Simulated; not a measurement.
# Al2Na2S4, PBE: a self-consistent calculation at fixed positions

Program: an electronic-structure code (development build), plane waves with its own PAW datasets. The cell is disordered. It was generated, and needn't be a real material.

## Input

Lengths are in Å, energies in eV and positions fractional. Keys for the starting density, mixing and convergence are left out.

```yaml
crystal:
  lattice:
    - [5.308312, 0.257434, -0.597422]
    - [0.16626, 5.192001, 0.473573]
    - [0.674649, -0.157351, 5.625617]
  atoms:
    - { symbol: Al, position: [0.826597, 0.145047, 0.539896] }
    - { symbol: Al, position: [0.633972, 0.922367, 0.919483] }
    - { symbol: Na, position: [0.351211, 0.423304, 0.671291] }
    - { symbol: Na, position: [0.204766, 0.696127, 0.155064] }
    - { symbol: S, position: [0.845539, 0.494891, 0.826381] }
    - { symbol: S, position: [0.710195, 0.596726, 0.302561] }
    - { symbol: S, position: [0.024399, 0.207857, 0.140105] }
    - { symbol: S, position: [0.478038, 0.213443, 0.23391] }
kpoints:
  mp_grid: { grid: [4, 4, 3], shift: [0.0, 0.0, 0.0] }
magnetization:
  spin_polarized: false
scf:
  occupations: { method: fermi_dirac }
  lower_state_search: "off"
hamiltonian:
  pseudopotentials: { kind: paw }
  xc: pbe
basis:
  ecutwfc: 420
```

## Result

- Free energy: -7656.4821 eV per cell, -957.0603 eV per atom (its zero depends on the PAW datasets)
- Energy extrapolated to zero smearing: -7656.4377 eV per cell
- Valence electrons: 48
- k-points at the start of the run: 26
- Spin: not polarised

Electrons near each atom are the smooth valence density's integral over a sphere (radii in Å: Al 1.40, Na 1.40, S 1.32). The spheres may overlap, only waves up to 11 Å⁻¹ are summed, and the values aren't ionic charges.

| Atom | Electrons |
|---|---|
| Al 1 | 1.98 |
| Al 2 | 1.94 |
| Na 3 | 8.30 |
| Na 4 | 8.38 |
| S 5 | 5.31 |
| S 6 | 5.27 |
| S 7 | 5.29 |
| S 8 | 5.31 |

Long-wave Fourier components of the smooth valence density, as the integral over the cell of the density times exp(-iG·r), in electrons:

| h k l | d, Å | Re | Im |
|---|---|---|---|
| 0 0 1 | 5.656 | 4.66 | -6.97 |
| 1 0 0 | 5.335 | -1.41 | -4.02 |
| 0 1 0 | 5.192 | -13.1 | -3.10 |
| 0 1 1 | 3.957 | 6.36 | -1.71 |
| 1 0 1 | 3.884 | 3.76 | -3.78 |
| 1 0 -1 | 3.878 | 6.99 | 0.56 |
| 1 1 0 | 3.857 | 2.79 | 5.22 |
| 0 1 -1 | 3.705 | -2.75 | 8.15 |
| 1 -1 0 | 3.599 | 0.40 | -0.17 |
| 1 1 1 | 3.263 | -1.49 | -6.15 |
| 1 1 -1 | 3.115 | 4.17 | 0.85 |
| 1 -1 -1 | 3.100 | -4.13 | -7.01 |
| 1 -1 1 | 2.976 | -10.1 | 6.30 |
| 0 0 2 | 2.828 | -11.6 | -10.7 |

This state isn't known to be the ground state.
